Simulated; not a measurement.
# Ni2Cl2O4H4, a composed functional: a self-consistent calculation at fixed positions

Program: an electronic-structure code (development build), plane waves with its own PAW datasets. The cell is a known structure type with other elements put in, at an estimated volume. It was generated, and needn't be a real material.

## Input

Lengths are in Å, energies in eV and positions fractional. Keys for the starting density, mixing and convergence are left out.

```yaml
crystal:
  lattice:
    - [5.660757, 0.0, 0.0]
    - [0.0, 3.441337, 0.0]
    - [-2.218028, 0.0, 5.755625]
  atoms:
    - { symbol: Ni, position: [0.3019, 0.25, 0.12583] }
    - { symbol: Ni, position: [0.6981, 0.75, 0.87417] }
    - { symbol: Cl, position: [0.2433, 0.75, 0.436] }
    - { symbol: Cl, position: [0.7567, 0.25, 0.564] }
    - { symbol: O, position: [0.0975, 0.75, 0.9151] }
    - { symbol: O, position: [0.9025, 0.25, 0.0849] }
    - { symbol: H, position: [0.1141, 0.75, 0.7757] }
    - { symbol: H, position: [0.8859, 0.25, 0.2243] }
    - { symbol: O, position: [0.5661, 0.75, 0.1631] }
    - { symbol: O, position: [0.4339, 0.25, 0.8369] }
    - { symbol: H, position: [0.6942, 0.75, 0.301] }
    - { symbol: H, position: [0.3058, 0.25, 0.699] }
kpoints:
  mp_grid: { grid: [4, 5, 3], shift: [0.5, 0.0, 0.0] }
magnetization:
  spin_polarized: false
scf:
  occupations: { method: fermi_dirac }
  lower_state_search: "off"
hamiltonian:
  pseudopotentials: { kind: paw }
  xc: { exchange: r2scan, correlation: pbe }
basis:
  ecutwfc: 500
```

## Result

- Free energy: -16189.0982 eV per cell, -1349.0915 eV per atom (its zero depends on the PAW datasets)
- Energy extrapolated to zero smearing: -16188.9125 eV per cell
- Valence electrons: 78
- k-points at the start of the run: 18
- Spin: not polarised

Electrons near each atom are the smooth valence density's integral over a sphere (radii in Å: Ni 1.38, Cl 1.28, O 0.95, H 0.66). The spheres may overlap, only waves up to 11 Å⁻¹ are summed, and the values aren't ionic charges.

| Atom | Electrons |
|---|---|
| Ni 1 | 17.06 |
| Ni 2 | 17.06 |
| Cl 3 | 6.23 |
| Cl 4 | 6.23 |
| O 5 | 5.83 |
| O 6 | 5.83 |
| H 7 | 1.26 |
| H 8 | 1.26 |
| O 9 | 5.83 |
| O 10 | 5.83 |
| H 11 | 1.26 |
| H 12 | 1.26 |

Long-wave Fourier components of the smooth valence density, as its integral over the cell times exp(-iG·r), in electrons:

| h k l | d, Å | Re | Im |
|---|---|---|---|
| 0 0 1 | 5.756 | 27.3 | 0.00 |
| 1 0 0 | 5.282 | -10.2 | 0.00 |
| 1 0 -1 | 4.858 | 11.6 | 0.00 |
| 1 0 1 | 3.339 | -18.5 | 0.00 |
| 1 0 -2 | 3.025 | 20.1 | 0.00 |
| 0 1 1 | 2.954 | -13.2 | 0.00 |
| 0 1 -1 | 2.954 | 13.2 | 0.00 |
| 1 1 0 | 2.883 | -17.1 | 0.00 |
| 1 -1 0 | 2.883 | 17.1 | 0.00 |
| 0 0 2 | 2.878 | 2.89 | 0.00 |
| 2 0 -1 | 2.814 | -13.0 | 0.00 |
| 1 1 -1 | 2.808 | -15.1 | 0.00 |
| 1 -1 -1 | 2.808 | 15.1 | 0.00 |
| 2 0 0 | 2.641 | -17.9 | 0.00 |

This state isn't known to be the ground state.
